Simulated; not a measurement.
# Ba2YCu3O7, a composed functional: a self-consistent calculation at fixed positions

Program: an electronic-structure code (development build), plane waves with its own PAW datasets. The cell matches entry 1001454 of the Crystallography Open Database, at 0.998 times its volume per atom.

## Input

Lengths are in Å, energies in eV and positions fractional. Keys for the starting density, mixing and convergence are left out.

```yaml
crystal:
  lattice:
    - [3.810565, 0.0, 0.0]
    - [0.0, 3.87802, 0.0]
    - [0.0, 0.0, 11.625166]
  atoms:
    - { symbol: Ba, position: [0.5, 0.5, 0.1827] }
    - { symbol: Ba, position: [0.5, 0.5, 0.8173] }
    - { symbol: "Y", position: [0.5, 0.5, 0.5] }
    - { symbol: Cu, position: [0.0, 0.0, 0.0] }
    - { symbol: Cu, position: [0.0, 0.0, 0.3547] }
    - { symbol: Cu, position: [0.0, 0.0, 0.6453] }
    - { symbol: O, position: [0.0, 0.0, 0.159] }
    - { symbol: O, position: [0.0, 0.0, 0.841] }
    - { symbol: O, position: [0.5, 0.0, 0.3771] }
    - { symbol: O, position: [0.5, 0.0, 0.6229] }
    - { symbol: O, position: [0.0, 0.5, 0.3773] }
    - { symbol: O, position: [0.0, 0.5, 0.6227] }
    - { symbol: O, position: [0.0, 0.5, 0.0] }
kpoints:
  mp_grid: { grid: [5, 5, 2], shift: [0.0, 0.5, 0.5] }
magnetization:
  spin_polarized: false
scf:
  occupations: { method: fermi_dirac, width: 0.0329 }
  lower_state_search: "off"
hamiltonian:
  pseudopotentials: { kind: paw }
  xc: { exchange: slater, correlation: none }
basis:
  ecutwfc: 420
```

## Result

- Free energy: -38156.6373 eV per cell, -2935.1259 eV per atom (its zero depends on the PAW datasets)
- Energy extrapolated to zero smearing: -38156.6254 eV per cell
- Valence electrons: 130
- k-points at the start of the run: 9
- Spin: not polarised

Electrons near each atom are the smooth valence density's integral over a sphere (radii in Å: Ba 1.40, Y 1.40, Cu 1.40, O 0.95). The spheres may overlap, only waves up to 11 Å⁻¹ are summed, and the values aren't ionic charges.

| Atom | Electrons |
|---|---|
| Ba 1 | 7.36 |
| Ba 2 | 7.36 |
| Y 3 | 8.98 |
| Cu 4 | 19.44 |
| Cu 5 | 19.21 |
| Cu 6 | 19.21 |
| O 7 | 5.58 |
| O 8 | 5.58 |
| O 9 | 5.63 |
| O 10 | 5.63 |
| O 11 | 5.63 |
| O 12 | 5.63 |
| O 13 | 5.55 |

Long-wave Fourier components of the smooth valence density, as its integral over the cell times exp(-iG·r), in electrons:

| h k l | d, Å | Re | Im |
|---|---|---|---|
| 0 0 1 | 11.625 | -11.5 | 0.00 |
| 0 0 2 | 5.813 | 9.14 | 0.00 |
| 0 1 0 | 3.878 | 35.7 | 0.00 |
| 0 0 3 | 3.875 | 37.2 | 0.00 |
| 1 0 0 | 3.811 | 46.0 | 0.00 |
| 0 1 1 | 3.679 | -0.53 | 0.00 |
| 0 1 -1 | 3.679 | -0.53 | 0.00 |
| 1 0 1 | 3.621 | 9.41 | 0.00 |
| 1 0 -1 | 3.621 | 9.41 | 0.00 |
| 0 1 2 | 3.226 | -1.77 | 0.00 |
| 0 1 -2 | 3.226 | -1.77 | 0.00 |
| 1 0 2 | 3.187 | 7.55 | 0.00 |
| 1 0 -2 | 3.187 | 7.55 | 0.00 |
| 0 0 4 | 2.906 | -25.2 | 0.00 |

This state isn't known to be the ground state.
